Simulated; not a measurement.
# STh, PBE: a self-consistent calculation at fixed positions

Program: an electronic-structure code (development build), plane waves with its own PAW datasets. The cell is a known structure type with other elements put in, at an estimated volume. It was generated, and needn't be a real material.

## Input

Lengths are in Å, energies in eV and positions fractional. Keys for the starting density, mixing and convergence are left out.

```yaml
crystal:
  lattice:
    - [0.0, 2.81359, 2.81359]
    - [2.81359, 0.0, 2.81359]
    - [2.81359, 2.81359, 0.0]
  atoms:
    - { symbol: S, position: [0.5, 0.5, 0.5] }
    - { symbol: Th, position: [0.0, 0.0, 0.0] }
kpoints:
  mp_grid: { grid: [6, 6, 6], shift: [0.0, 0.0, 0.0] }
magnetization:
  spin_polarized: false
scf:
  occupations: { method: fermi_dirac }
  lower_state_search: "off"
hamiltonian:
  pseudopotentials: { kind: paw }
  xc: pbe
basis:
  ecutwfc: 420
```

## Result

- Free energy: -14139.3799 eV per cell, -7069.6900 eV per atom (its zero depends on the PAW datasets)
- Energy extrapolated to zero smearing: -14139.3462 eV per cell
- Valence electrons: 18
- k-points at the start of the run: 16
- Spin: not polarised

Electrons near each atom are the smooth valence density's integral over a sphere (radii in Å: S 1.32, Th 1.40). The spheres may overlap, only waves up to 11 Å⁻¹ are summed, and the values aren't ionic charges.

| Atom | Electrons |
|---|---|
| S 1 | 5.65 |
| Th 2 | 8.68 |

Long-wave Fourier components of the smooth valence density, as its integral over the cell times exp(-iG·r), in electrons:

| h k l | d, Å | Re | Im |
|---|---|---|---|
| 0 0 1 | 3.249 | 1.48 | 0.00 |
| 0 1 0 | 3.249 | 1.48 | 0.00 |
| 1 0 0 | 3.249 | 1.48 | 0.00 |
| 1 1 1 | 3.249 | 1.48 | 0.00 |
| 0 1 1 | 2.814 | 5.65 | 0.00 |
| 1 0 1 | 2.814 | 5.65 | 0.00 |
| 1 1 0 | 2.814 | 5.65 | 0.00 |
| 0 1 -1 | 1.990 | 1.83 | 0.00 |
| 1 0 -1 | 1.990 | 1.83 | 0.00 |
| 1 1 2 | 1.990 | 1.83 | 0.00 |
| 1 2 1 | 1.990 | 1.83 | 0.00 |
| 1 -1 0 | 1.990 | 1.83 | 0.00 |
| 2 1 1 | 1.990 | 1.83 | 0.00 |
| 0 1 2 | 1.697 | 0.03 | 0.00 |

This state isn't known to be the ground state.
